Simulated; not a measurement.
# Ba3Mn3O9, PBE: a self-consistent calculation at fixed positions

Program: an electronic-structure code (development build), plane waves with its own PAW datasets. The cell matches entry 1001718 of the Crystallography Open Database, at 0.988 times its volume per atom.

## Input

Lengths are in Å, energies in eV and positions fractional. Keys for the starting density, mixing and convergence are left out.

```yaml
crystal:
  lattice:
    - [2.820193, 4.884716, 0.0]
    - [-2.820193, 4.884716, 0.0]
    - [0.0, -3.256474, 6.957107]
  atoms:
    - { symbol: Ba, position: [0.0, 0.0, 0.0] }
    - { symbol: Ba, position: [0.21859, 0.21859, 0.65577] }
    - { symbol: Ba, position: [0.78141, 0.78141, 0.34423] }
    - { symbol: Mn, position: [0.5, 0.5, 0.5] }
    - { symbol: Mn, position: [0.38145, 0.38145, 0.14435] }
    - { symbol: Mn, position: [0.61855, 0.61855, 0.85565] }
    - { symbol: O, position: [0.7073, 0.2606, 0.6752] }
    - { symbol: O, position: [0.7073, 0.7073, 0.6752] }
    - { symbol: O, position: [0.2606, 0.7073, 0.6752] }
    - { symbol: O, position: [0.2927, 0.7394, 0.3248] }
    - { symbol: O, position: [0.7394, 0.2927, 0.3248] }
    - { symbol: O, position: [0.2927, 0.2927, 0.3248] }
    - { symbol: O, position: [0.5, 0.5, 1.0] }
    - { symbol: O, position: [0.0, 0.5, 1.0] }
    - { symbol: O, position: [0.5, 0.0, 1.0] }
kpoints:
  mp_grid: { grid: [4, 4, 3], shift: [0.5, 0.5, 0.5] }
magnetization:
  spin_polarized: false
scf:
  occupations: { method: fermi_dirac }
  lower_state_search: "off"
hamiltonian:
  pseudopotentials: { kind: paw }
  xc: pbe
basis:
  ecutwfc: 420
```

## Result

- Free energy: -34661.6937 eV per cell, -2310.7796 eV per atom (its zero depends on the PAW datasets)
- Energy extrapolated to zero smearing: -34661.4825 eV per cell
- Valence electrons: 129
- k-points at the start of the run: 16
- Spin: not polarised

Electrons near each atom are the smooth valence density's integral over a sphere (radii in Å: Ba 1.40, Mn 1.40, O 0.95). The spheres may overlap, only waves up to 11 Å⁻¹ are summed, and the values aren't ionic charges.

| Atom | Electrons |
|---|---|
| Ba 1 | 7.39 |
| Ba 2 | 7.39 |
| Ba 3 | 7.39 |
| Mn 4 | 16.23 |
| Mn 5 | 15.88 |
| Mn 6 | 15.88 |
| O 7 | 5.67 |
| O 8 | 5.67 |
| O 9 | 5.67 |
| O 10 | 5.67 |
| O 11 | 5.67 |
| O 12 | 5.67 |
| O 13 | 5.68 |
| O 14 | 5.68 |
| O 15 | 5.68 |

Long-wave Fourier components of the smooth valence density, as the integral over the cell of the density times exp(-iG·r), in electrons:

| h k l | d, Å | Re | Im |
|---|---|---|---|
| 0 0 1 | 6.957 | 3.89 | 0.00 |
| 1 1 -1 | 4.756 | -34.2 | 0.00 |
| 0 1 0 | 4.756 | -34.2 | 0.00 |
| 1 0 0 | 4.756 | -34.2 | 0.00 |
| 0 1 -1 | 4.424 | 15.7 | 0.00 |
| 1 1 0 | 4.424 | 15.7 | 0.00 |
| 1 0 -1 | 4.424 | 15.7 | 0.00 |
| 1 1 -2 | 3.566 | -10.4 | 0.00 |
| 0 1 1 | 3.566 | -10.4 | 0.00 |
| 1 0 1 | 3.566 | -10.4 | 0.00 |
| 0 0 2 | 3.479 | 4.15 | 0.00 |
| 0 1 -2 | 3.173 | 8.82 | 0.00 |
| 1 0 -2 | 3.173 | 8.82 | 0.00 |
| 1 1 1 | 3.173 | 8.82 | 0.00 |

This state isn't known to be the ground state. Spin polarisation was switched off, and a magnetic state may lie much lower.
